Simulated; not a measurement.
# MnBa2TeO6, r2SCAN: a self-consistent calculation at fixed positions

Program: an electronic-structure code (development build), plane waves with its own PAW datasets. The cell is strained, with displaced atoms. It was generated, and needn't be a real material.

## Input

Lengths are in Å, energies in eV and positions fractional. Keys for the starting density, mixing and convergence are left out.

```yaml
crystal:
  lattice:
    - [2.851569, 1.623756, 4.671751]
    - [-2.89747, 1.619627, 4.701329]
    - [-0.026526, -3.327814, 4.716397]
  atoms:
    - { symbol: Mn, position: [0.051293, 0.938238, 0.051067] }
    - { symbol: Ba, position: [0.261402, 0.265472, 0.245478] }
    - { symbol: Ba, position: [0.701141, 0.764266, 0.733972] }
    - { symbol: Te, position: [0.500062, 0.506446, 0.492075] }
    - { symbol: O, position: [0.740033, 0.715343, 0.348229] }
    - { symbol: O, position: [0.276307, 0.743767, 0.72245] }
    - { symbol: O, position: [0.739435, 0.301946, 0.745661] }
    - { symbol: O, position: [0.672682, 0.257345, 0.31405] }
    - { symbol: O, position: [0.327734, 0.223373, 0.699311] }
    - { symbol: O, position: [0.23544, 0.766852, 0.282063] }
kpoints:
  mp_grid: { grid: [4, 4, 4], shift: [0.0, 0.0, 0.0] }
magnetization:
  spin_polarized: false
scf:
  occupations: { method: cold, width: 0.0244 }
  lower_state_search: "off"
hamiltonian:
  pseudopotentials: { kind: paw }
  xc: r2scan
basis:
  ecutwfc: 500
```

## Result

- Free energy: -26238.0647 eV per cell, -2623.8065 eV per atom (its zero depends on the PAW datasets)
- Energy extrapolated to zero smearing: -26238.0647 eV per cell
- Valence electrons: 87
- k-points at the start of the run: 36
- Spin: not polarised

Electrons near each atom are the smooth valence density's integral over a sphere (radii in Å: Mn 1.40, Ba 1.40, Te 1.40, O 0.95). The spheres may overlap, only waves up to 11 Å⁻¹ are summed, and the values aren't ionic charges.

| Atom | Electrons |
|---|---|
| Mn 1 | 14.88 |
| Ba 2 | 7.44 |
| Ba 3 | 7.60 |
| Te 4 | 15.78 |
| O 5 | 5.86 |
| O 6 | 5.80 |
| O 7 | 5.73 |
| O 8 | 5.90 |
| O 9 | 5.84 |
| O 10 | 5.92 |

Long-wave Fourier components of the smooth valence density, as the integral over the cell of the density times exp(-iG·r), in electrons:

| h k l | d, Å | Re | Im |
|---|---|---|---|
| 1 1 1 | 4.696 | 4.69 | -3.30 |
| 0 1 0 | 4.690 | -2.43 | 5.38 |
| 0 0 1 | 4.687 | -9.75 | -3.15 |
| 1 0 0 | 4.668 | -8.68 | -4.02 |
| 0 1 1 | 4.092 | 22.0 | -0.30 |
| 1 0 1 | 4.055 | 20.1 | -11.6 |
| 1 1 0 | 4.027 | 22.8 | 0.42 |
| 1 1 2 | 2.886 | 13.4 | -3.05 |
| 1 2 1 | 2.877 | 15.2 | -3.22 |
| 1 -1 0 | 2.874 | 13.8 | -12.2 |
| 1 0 -1 | 2.863 | 20.2 | -0.22 |
| 0 1 -1 | 2.860 | 15.2 | 4.26 |
| 2 1 1 | 2.854 | 14.1 | 1.95 |
| 1 2 2 | 2.467 | 7.21 | -2.66 |

This state isn't known to be the ground state. Spin polarisation was switched off, and a magnetic state may lie much lower.
